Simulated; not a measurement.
# Si2I2Er, r2SCAN: a self-consistent calculation at fixed positions

Program: an electronic-structure code (development build), plane waves with its own PAW datasets. The cell is a known structure type with other elements put in, then strained and with its atoms displaced. It was generated, and needn't be a real material.

## Input

Lengths are in Å, energies in eV and positions fractional. Keys for the starting density, mixing and convergence are left out.

```yaml
crystal:
  lattice:
    - [0.036031, 4.903107, -0.037663]
    - [4.817912, 0.036031, -0.049664]
    - [2.487498, 2.515469, -5.98501]
  atoms:
    - { symbol: Si, position: [0.367245, 0.324875, 0.259245] }
    - { symbol: Si, position: [0.581025, 0.591157, 0.766613] }
    - { symbol: I, position: [0.797978, 0.273595, 0.465322] }
    - { symbol: I, position: [0.305606, 0.78295, 0.425466] }
    - { symbol: Er, position: [0.055101, 0.032078, 0.978224] }
kpoints:
  mp_grid: { grid: [4, 4, 3], shift: [0.0, 0.0, 0.5] }
magnetization:
  spin_polarized: false
scf:
  occupations: { method: fermi_dirac }
  lower_state_search: standard
hamiltonian:
  pseudopotentials: { kind: paw }
  xc: r2scan
basis:
  ecutwfc: 500
```

## Result

- Free energy: -28427.7682 eV per cell, -5685.5536 eV per atom (its zero depends on the PAW datasets)
- Energy extrapolated to zero smearing: -28427.5390 eV per cell
- Valence electrons: 64
- k-points at the start of the run: 26
- Spin: not polarised

Electrons near each atom are the smooth valence density's integral over a sphere (radii in Å: Si 1.40, I 1.40, Er 1.40). The spheres may overlap, only waves up to 11 Å⁻¹ are summed, and the values aren't ionic charges.

| Atom | Electrons |
|---|---|
| Si 1 | 3.29 |
| Si 2 | 2.90 |
| I 3 | 15.18 |
| I 4 | 15.25 |
| Er 5 | 19.82 |

Long-wave Fourier components of the smooth valence density, as its integral over the cell times exp(-iG·r), in electrons:

| h k l | d, Å | Re | Im |
|---|---|---|---|
| 0 0 1 | 5.940 | -7.98 | -7.06 |
| 1 0 1 | 4.556 | 11.7 | -4.07 |
| 1 0 0 | 4.508 | 12.5 | -6.35 |
| 0 1 1 | 4.496 | 16.7 | -1.44 |
| 0 1 0 | 4.433 | 15.0 | -4.41 |
| 1 1 1 | 3.461 | -5.09 | -1.74 |
| 1 -1 0 | 3.411 | -3.85 | 0.70 |
| 1 0 2 | 3.104 | 20.9 | 0.49 |
| 0 1 2 | 3.090 | 12.2 | -1.13 |
| 1 0 -1 | 3.058 | 16.6 | -8.49 |
| 0 1 -1 | 3.029 | 12.5 | -2.81 |
| 1 1 2 | 3.024 | 33.7 | -0.38 |
| 0 0 2 | 2.970 | 27.0 | 16.7 |
| 1 -1 -1 | 2.963 | 31.7 | -13.3 |

This state isn't known to be the ground state.
